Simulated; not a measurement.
# Ni2Ta2N2, a composed functional: a self-consistent calculation at fixed positions

Program: an electronic-structure code (development build), plane waves with its own PAW datasets. The cell is a known structure type with other elements put in, at an estimated volume. It was generated, and needn't be a real material.

## Input

Lengths are in Å, energies in eV and positions fractional. Keys for the starting density, mixing and convergence are left out.

```yaml
crystal:
  lattice:
    - [2.93584, 0.0, 0.0]
    - [0.0, 2.93584, 0.0]
    - [0.0, 0.0, 7.432507]
  atoms:
    - { symbol: Ni, position: [0.0, 0.5, 0.9], spin: 2.0 }
    - { symbol: Ni, position: [0.5, 0.0, 0.1], spin: 2.0 }
    - { symbol: Ta, position: [0.0, 0.5, 0.335] }
    - { symbol: Ta, position: [0.5, 0.0, 0.665] }
    - { symbol: "N", position: [0.0, 0.5, 0.617] }
    - { symbol: "N", position: [0.5, 0.0, 0.383] }
kpoints:
  mp_grid: { grid: [6, 6, 3], shift: [0, 0, 0] }
magnetization:
  spin_polarized: true
scf:
  occupations: { method: fermi_dirac }
hamiltonian:
  pseudopotentials: { kind: paw }
  xc: { preset: r2scan0, exx: 0.397 }
basis:
  ecutwfc: 500
```

## Result

- Free energy: -32329.8232 eV per cell, -5388.3039 eV per atom (its zero depends on the PAW datasets)
- Energy extrapolated to zero smearing: -32329.8186 eV per cell
- Valence electrons: 72
- k-points at the start of the run: 20
- Spin: collinear
- Total spin moment of the cell: about 2.2 μB

Electrons near each atom are the smooth valence density's integral over a sphere (radii in Å: Ni 1.38, Ta 1.40, N 1.02). The spheres may overlap, only waves up to 11 Å⁻¹ are summed, and the values aren't ionic charges. The spin moments are the program's own, from other spheres that don't overlap.

| Atom | Electrons | Spin moment, μB |
|---|---|---|
| Ni 1 | 17.88 | 1.03 |
| Ni 2 | 17.88 | 1.03 |
| Ta 3 | 11.83 | 0.06 |
| Ta 4 | 11.83 | 0.06 |
| N 5 | 5.34 | -0.01 |
| N 6 | 5.34 | -0.01 |

Long-wave Fourier components of the smooth valence density, as its integral over the cell times exp(-iG·r), in electrons:

| h k l | d, Å | Re | Im |
|---|---|---|---|
| 0 0 1 | 7.433 | 9.18 | 0.00 |
| 0 0 2 | 3.716 | 2.22 | 0.00 |
| 0 1 1 | 2.731 | 0.00 | -9.55 |
| 0 1 -1 | 2.731 | 0.00 | 9.55 |
| 1 0 1 | 2.731 | 0.00 | 9.55 |
| 1 0 -1 | 2.731 | 0.00 | -9.55 |
| 0 0 3 | 2.478 | 5.75 | 0.00 |
| 0 1 2 | 2.304 | 0.00 | -24.9 |
| 0 1 -2 | 2.304 | 0.00 | 24.9 |
| 1 0 2 | 2.304 | 0.00 | 24.9 |
| 1 0 -2 | 2.304 | 0.00 | -24.9 |
| 1 1 0 | 2.076 | -33.3 | 0.00 |
| 1 -1 0 | 2.076 | -33.3 | 0.00 |
| 1 1 1 | 1.999 | -10.2 | 0.00 |

This state isn't known to be the ground state.
